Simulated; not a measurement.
# Yb4Hg4, r2SCAN +U: a self-consistent calculation at fixed positions

Program: an electronic-structure code (development build), plane waves with its own PAW datasets. The cell is a known structure type with other elements put in, at an estimated volume. It was generated, and needn't be a real material.

## Input

Lengths are in Å, energies in eV and positions fractional. Keys for the starting density, mixing and convergence are left out.

```yaml
crystal:
  lattice:
    - [8.50157676, 0.0, 0.0]
    - [0.0, 4.78193333, 0.0]
    - [0.0, 0.0, 6.4803838]
  atoms:
    - { symbol: Yb, position: [0.1792, 0.25, 0.1273] }
    - { symbol: Yb, position: [0.3208, 0.75, 0.6273] }
    - { symbol: Yb, position: [0.6792, 0.25, 0.3727] }
    - { symbol: Yb, position: [0.8208, 0.75, 0.8727] }
    - { symbol: Hg, position: [0.0313, 0.25, 0.6107] }
    - { symbol: Hg, position: [0.4687, 0.75, 0.1107] }
    - { symbol: Hg, position: [0.5313, 0.25, 0.8893] }
    - { symbol: Hg, position: [0.9687, 0.75, 0.3893] }
kpoints:
  mp_grid: { grid: [2, 4, 3], shift: [0.5, 0.0, 0.5] }
magnetization:
  spin_polarized: true
scf:
  occupations: { method: fermi_dirac, width: 0.1466 }
hamiltonian:
  pseudopotentials: { kind: paw }
  xc: r2scan
  hubbard:
    projectors: all-electron-ortho-atomic
    sites: [{ species: Yb, l: f, u_eff: 7.05 }]
basis:
  ecutwfc: 500
```

## Result

- Free energy: -110537.0766 eV per cell, -13817.1346 eV per atom (its zero depends on the PAW datasets)
- Energy extrapolated to zero smearing: -110536.8975 eV per cell
- Valence electrons: 176
- k-points at the start of the run: 6
- Spin: collinear, with every site's spin moment under 0.01 μB

Electrons near each atom are the smooth valence density's integral over a sphere (radii in Å: Yb 1.40, Hg 1.40). The spheres may overlap, only waves up to 11 Å⁻¹ are summed, and the values aren't ionic charges.

| Atom | Electrons |
|---|---|
| Yb 1 | 21.98 |
| Yb 2 | 21.98 |
| Yb 3 | 21.98 |
| Yb 4 | 21.98 |
| Hg 5 | 18.64 |
| Hg 6 | 18.64 |
| Hg 7 | 18.64 |
| Hg 8 | 18.64 |

Long-wave Fourier components of the smooth valence density, as the integral over the cell of the density times exp(-iG·r), in electrons:

| h k l | d, Å | Re | Im |
|---|---|---|---|
| 1 0 1 | 5.154 | -26.1 | 0.00 |
| 1 0 -1 | 5.154 | -26.1 | 0.00 |
| 2 0 0 | 4.251 | 9.01 | 0.00 |
| 0 1 1 | 3.848 | -15.2 | 0.00 |
| 0 1 -1 | 3.848 | 15.2 | 0.00 |
| 2 0 1 | 3.554 | -26.2 | 0.00 |
| 2 0 -1 | 3.554 | 26.2 | 0.00 |
| 1 1 1 | 3.505 | -36.6 | 0.00 |
| 1 1 -1 | 3.505 | -36.6 | 0.00 |
| 1 -1 1 | 3.505 | 36.6 | 0.00 |
| 1 -1 -1 | 3.505 | 36.6 | 0.00 |
| 0 0 2 | 3.240 | 7.26 | 0.00 |
| 2 1 0 | 3.177 | -73.1 | 0.00 |
| 2 -1 0 | 3.177 | 73.1 | 0.00 |

This state isn't known to be the ground state.
